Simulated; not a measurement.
# ZrF6Cs2, PBE: a self-consistent calculation at fixed positions

Program: an electronic-structure code (development build), plane waves with its own PAW datasets. The cell is strained, with displaced atoms. It was generated, and needn't be a real material.

## Input

Lengths are in Å, energies in eV and positions fractional. Keys for the starting density, mixing and convergence are left out.

```yaml
crystal:
  lattice:
    - [3.193126, 5.612469, 0.066182]
    - [-3.257311, 5.649526, -0.020441]
    - [0.067703, 0.020641, 4.873322]
  atoms:
    - { symbol: Zr, position: [0.995827, 0.979378, 0.995259] }
    - { symbol: F, position: [0.150171, 0.681538, 0.228826] }
    - { symbol: F, position: [0.188631, 0.137793, 0.210965] }
    - { symbol: F, position: [0.655773, 0.182717, 0.189164] }
    - { symbol: F, position: [0.841151, 0.318603, 0.805333] }
    - { symbol: F, position: [0.321217, 0.845237, 0.810903] }
    - { symbol: F, position: [0.849489, 0.850948, 0.797615] }
    - { symbol: Cs, position: [0.332474, 0.316908, 0.695179] }
    - { symbol: Cs, position: [0.65883, 0.682755, 0.351166] }
kpoints:
  mp_grid: { grid: [3, 3, 4], shift: [0.5, 0.5, 0.0] }
magnetization:
  spin_polarized: false
scf:
  occupations: { method: fermi_dirac }
  lower_state_search: "off"
hamiltonian:
  pseudopotentials: { kind: paw }
  xc: pbe
basis:
  ecutwfc: 420
```

## Result

- Free energy: -20388.6519 eV per cell, -2265.4058 eV per atom (its zero depends on the PAW datasets)
- Energy extrapolated to zero smearing: -20388.6519 eV per cell
- Valence electrons: 72
- k-points at the start of the run: 19
- Spin: not polarised

Electrons near each atom are the smooth valence density's integral over a sphere (radii in Å: Zr 1.40, F 0.96, Cs 1.40). The spheres may overlap, only waves up to 11 Å⁻¹ are summed, and the values aren't ionic charges.

| Atom | Electrons |
|---|---|
| Zr 1 | 10.50 |
| F 2 | 6.71 |
| F 3 | 6.68 |
| F 4 | 6.70 |
| F 5 | 6.69 |
| F 6 | 6.72 |
| F 7 | 6.80 |
| Cs 8 | 6.70 |
| Cs 9 | 6.70 |

Long-wave Fourier components of the smooth valence density, as its integral over the cell times exp(-iG·r), in electrons:

| h k l | d, Å | Re | Im |
|---|---|---|---|
| 1 1 0 | 5.631 | 10.4 | 1.59 |
| 0 1 0 | 5.624 | 13.0 | 0.71 |
| 1 0 0 | 5.568 | 9.82 | -1.06 |
| 0 0 1 | 4.872 | 14.6 | 0.48 |
| 0 1 -1 | 3.719 | 13.1 | -1.63 |
| 1 0 1 | 3.718 | 6.44 | 1.81 |
| 1 1 1 | 3.700 | 14.6 | 2.04 |
| 1 1 -1 | 3.669 | 8.87 | 0.68 |
| 0 1 1 | 3.647 | 9.94 | -0.61 |
| 1 0 -1 | 3.617 | 13.7 | -1.17 |
| 1 2 0 | 3.261 | 1.86 | 1.02 |
| 2 1 0 | 3.228 | 1.81 | 3.77 |
| 1 -1 0 | 3.224 | 1.55 | -4.37 |
| 2 2 0 | 2.815 | -14.1 | 2.75 |

This state isn't known to be the ground state.
